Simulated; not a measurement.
# Gd2Ru4Si2C2, PBE: a self-consistent calculation at fixed positions

Program: an electronic-structure code (development build), plane waves with its own PAW datasets. The cell is strained, with displaced atoms. It was generated, and needn't be a real material.

## Input

Lengths are in Å, energies in eV and positions fractional. Keys for the starting density, mixing and convergence are left out.

```yaml
crystal:
  lattice:
    - [3.854327, 0.00021, 0.000363]
    - [1.92686, -5.569278, -0.000243]
    - [-0.000679, -0.000549, -7.201679]
  atoms:
    - { symbol: Gd, position: [0.055781, 0.890534, 0.751802] }
    - { symbol: Gd, position: [0.95796, 0.093814, 0.245541] }
    - { symbol: Ru, position: [0.673391, 0.666448, 0.444649] }
    - { symbol: Ru, position: [0.324163, 0.321526, 0.940838] }
    - { symbol: Ru, position: [0.343306, 0.329712, 0.560849] }
    - { symbol: Ru, position: [0.675602, 0.665413, 0.060183] }
    - { symbol: Si, position: [0.771051, 0.463249, 0.750531] }
    - { symbol: Si, position: [0.235489, 0.537093, 0.252536] }
    - { symbol: C, position: [0.497479, 0.997882, 0.002708] }
    - { symbol: C, position: [0.499888, 0.991808, 0.501842] }
kpoints:
  mp_grid: { grid: [5, 3, 3], shift: [0.5, 0.5, 0.0] }
magnetization:
  spin_polarized: false
scf:
  occupations: { method: fermi_dirac }
  lower_state_search: "off"
hamiltonian:
  pseudopotentials: { kind: paw }
  xc: pbe
basis:
  ecutwfc: 420
```

## Result

- Free energy: -43944.2543 eV per cell, -4394.4254 eV per atom (its zero depends on the PAW datasets)
- Energy extrapolated to zero smearing: -43943.3677 eV per cell
- Valence electrons: 116
- k-points at the start of the run: 23
- Spin: not polarised

Electrons near each atom are the smooth valence density's integral over a sphere (radii in Å: Gd 1.40, Ru 1.40, Si 1.40, C 1.06). The spheres may overlap, only waves up to 11 Å⁻¹ are summed, and the values aren't ionic charges.

| Atom | Electrons |
|---|---|
| Gd 1 | 15.86 |
| Gd 2 | 15.86 |
| Ru 3 | 15.59 |
| Ru 4 | 15.56 |
| Ru 5 | 15.49 |
| Ru 6 | 15.53 |
| Si 7 | 3.87 |
| Si 8 | 3.83 |
| C 9 | 4.00 |
| C 10 | 3.95 |

Long-wave Fourier components of the smooth valence density, as the integral over the cell of the density times exp(-iG·r), in electrons:

| h k l | d, Å | Re | Im |
|---|---|---|---|
| 0 0 1 | 7.202 | 0.49 | 0.37 |
| 0 1 0 | 5.569 | -0.87 | 0.72 |
| 0 1 1 | 4.406 | 1.71 | -1.27 |
| 0 1 -1 | 4.405 | 0.26 | -0.16 |
| 1 0 0 | 3.643 | -3.54 | -0.47 |
| 1 1 0 | 3.642 | -6.32 | -0.19 |
| 0 0 2 | 3.601 | 11.0 | -1.19 |
| 1 0 -1 | 3.251 | -15.6 | 0.07 |
| 1 1 -1 | 3.250 | 16.1 | -0.55 |
| 1 0 1 | 3.250 | 18.7 | -1.32 |
| 1 1 1 | 3.250 | -18.2 | -0.98 |
| 0 1 2 | 3.024 | -24.0 | -0.59 |
| 0 1 -2 | 3.024 | -23.8 | -0.90 |
| 0 2 0 | 2.785 | -8.03 | -0.23 |

This state isn't known to be the ground state. Spin polarisation was switched off, and a magnetic state may lie much lower.
